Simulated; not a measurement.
# Ba2Cd2Sb2F2Se, PBE: a self-consistent calculation at fixed positions

Program: an electronic-structure code (development build), plane waves with its own PAW datasets. The cell is a crystal's, with a point defect. It was generated, and needn't be a real material.

## Input

Lengths are in Å, energies in eV and positions fractional. Keys for the starting density, mixing and convergence are left out.

```yaml
crystal:
  lattice:
    - [4.638496, 0.053336, -0.05107]
    - [0.053336, 4.623967, -0.06237]
    - [-0.108626, -0.132661, 10.360969]
  atoms:
    - { symbol: Ba, position: [0.252524, 0.273656, 0.362907] }
    - { symbol: Ba, position: [0.728401, 0.734335, 0.643341] }
    - { symbol: Cd, position: [0.267406, 0.680428, 0.995756] }
    - { symbol: Cd, position: [0.662982, 0.258337, 0.988344] }
    - { symbol: Sb, position: [0.253065, 0.300643, 0.804719] }
    - { symbol: Sb, position: [0.737547, 0.79446, 0.190175] }
    - { symbol: F, position: [0.194072, 0.741302, 0.480627] }
    - { symbol: F, position: [0.744515, 0.197348, 0.474201] }
    - { symbol: Se, position: [0.256623, 0.19078, 0.068773] }
kpoints:
  mp_grid: { grid: [4, 4, 2], shift: [0.0, 0.5, 0.0] }
magnetization:
  spin_polarized: false
scf:
  occupations: { method: fermi_dirac, width: 0.0141 }
  lower_state_search: "off"
hamiltonian:
  pseudopotentials: { kind: paw }
  xc: pbe
basis:
  ecutwfc: 420
```

## Result

- Free energy: -48465.2439 eV per cell, -5385.0271 eV per atom (its zero depends on the PAW datasets)
- Energy extrapolated to zero smearing: -48465.2414 eV per cell
- Valence electrons: 120
- k-points at the start of the run: 16
- Spin: not polarised

Electrons near each atom are the smooth valence density's integral over a sphere (radii in Å: Ba 1.40, Cd 1.40, Sb 1.40, F 0.96, Se 1.40). The spheres may overlap, only waves up to 11 Å⁻¹ are summed, and the values aren't ionic charges.

| Atom | Electrons |
|---|---|
| Ba 1 | 7.41 |
| Ba 2 | 7.32 |
| Cd 3 | 19.09 |
| Cd 4 | 19.23 |
| Sb 5 | 13.27 |
| Sb 6 | 13.11 |
| F 7 | 6.69 |
| F 8 | 6.68 |
| Se 9 | 15.74 |

Long-wave Fourier components of the smooth valence density, as its integral over the cell times exp(-iG·r), in electrons:

| h k l | d, Å | Re | Im |
|---|---|---|---|
| 0 0 1 | 10.357 | 37.4 | -6.16 |
| 0 0 2 | 5.178 | 34.6 | -3.85 |
| 1 0 0 | 4.637 | -11.1 | -15.5 |
| 0 1 0 | 4.622 | -3.21 | -13.5 |
| 1 0 -1 | 4.266 | -19.3 | -13.3 |
| 0 1 -1 | 4.262 | -11.4 | -3.64 |
| 1 0 1 | 4.199 | -5.54 | -14.3 |
| 0 1 1 | 4.181 | 2.93 | -20.7 |
| 0 1 -2 | 3.493 | -16.5 | -0.66 |
| 1 0 -2 | 3.491 | -17.9 | -9.99 |
| 0 0 3 | 3.452 | 11.3 | -13.3 |
| 1 0 2 | 3.419 | 3.98 | -8.89 |
| 0 1 2 | 3.405 | 12.0 | -15.0 |
| 1 1 0 | 3.311 | -0.42 | 16.9 |

This state isn't known to be the ground state.
